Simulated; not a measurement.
# MnNi2Ge2, r2SCAN with spin-orbit coupling: a self-consistent calculation at fixed positions

Program: an electronic-structure code (development build), plane waves with its own PAW datasets. The cell is a known structure type with other elements put in, at an estimated volume. It was generated, and needn't be a real material.

## Input

Lengths are in Å, energies in eV and positions fractional. Keys for the starting density, mixing and convergence are left out.

```yaml
crystal:
  lattice:
    - [0.0, 3.852496, 0.0]
    - [3.852496, 0.0, 0.0]
    - [1.926248, 1.926248, -4.685872]
  atoms:
    - { symbol: Mn, position: [0.0, 0.0, 0.0], spin: 4.5, spin_axis: [0.35539, 0.35539, -0.86452] }
    - { symbol: Ni, position: [0.75, 0.25, 0.5], spin: 2, spin_axis: [0.35539, 0.35539, -0.86452] }
    - { symbol: Ni, position: [0.25, 0.75, 0.5], spin: 2, spin_axis: [0.35539, 0.35539, -0.86452] }
    - { symbol: Ge, position: [0.375, 0.375, 0.25] }
    - { symbol: Ge, position: [0.625, 0.625, 0.75] }
kpoints:
  mp_grid: { grid: [5, 5, 4], shift: [0.5, 0.5, 0.0] }
magnetization:
  noncollinear: true
  spin_orbit: true
scf:
  occupations: { method: fermi_dirac }
hamiltonian:
  pseudopotentials: { kind: paw_fr }
  xc: r2scan
basis:
  ecutwfc: 500
```

## Result

- Free energy: -24191.1545 eV per cell, -4838.2309 eV per atom (its zero depends on the PAW datasets)
- Energy extrapolated to zero smearing: -24191.1189 eV per cell
- Valence electrons: 79
- k-points at the start of the run: 33
- Spin: spinor wavefunctions
- Total spin moment of the cell: about (1.3, 1.3, -3.2) μB

Electrons near each atom are the smooth valence density's integral over a sphere (radii in Å: Mn 1.40, Ni 1.38, Ge 1.40). The spheres may overlap, only waves up to 11 Å⁻¹ are summed, and the values aren't ionic charges. The spin moments are the program's own, under a smooth weight round each atom that overlaps its neighbours', so an atom can show some of a neighbour's spin and they needn't add up to the total.

| Atom | Electrons | Spin moment (x, y, z), μB |
|---|---|---|
| Mn 1 | 13.82 | 1.38, 1.38, -3.35 |
| Ni 2 | 18.15 | -0.06, -0.06, 0.15 |
| Ni 3 | 18.15 | -0.06, -0.06, 0.15 |
| Ge 4 | 13.63 | -0.02, -0.02, 0.04 |
| Ge 5 | 13.63 | -0.02, -0.02, 0.04 |

Long-wave Fourier components of the smooth valence density, as its integral over the cell times exp(-iG·r), in electrons:

| h k l | d, Å | Re | Im |
|---|---|---|---|
| 0 0 1 | 4.686 | -19.3 | 0.00 |
| 0 1 0 | 3.563 | -3.68 | 0.00 |
| 0 1 1 | 3.563 | -3.68 | 0.00 |
| 1 0 0 | 3.563 | -3.68 | 0.00 |
| 1 0 1 | 3.563 | -3.68 | 0.00 |
| 1 1 1 | 2.724 | 1.99 | 0.00 |
| 1 -1 0 | 2.724 | 1.99 | 0.00 |
| 0 1 2 | 2.426 | 20.9 | 0.00 |
| 0 1 -1 | 2.426 | 20.9 | 0.00 |
| 1 0 2 | 2.426 | 20.9 | 0.00 |
| 1 0 -1 | 2.426 | 20.9 | 0.00 |
| 1 1 0 | 2.355 | 32.5 | 0.00 |
| 1 1 2 | 2.355 | 32.5 | 0.00 |
| 1 -1 1 | 2.355 | 32.5 | 0.00 |

This state isn't known to be the ground state.
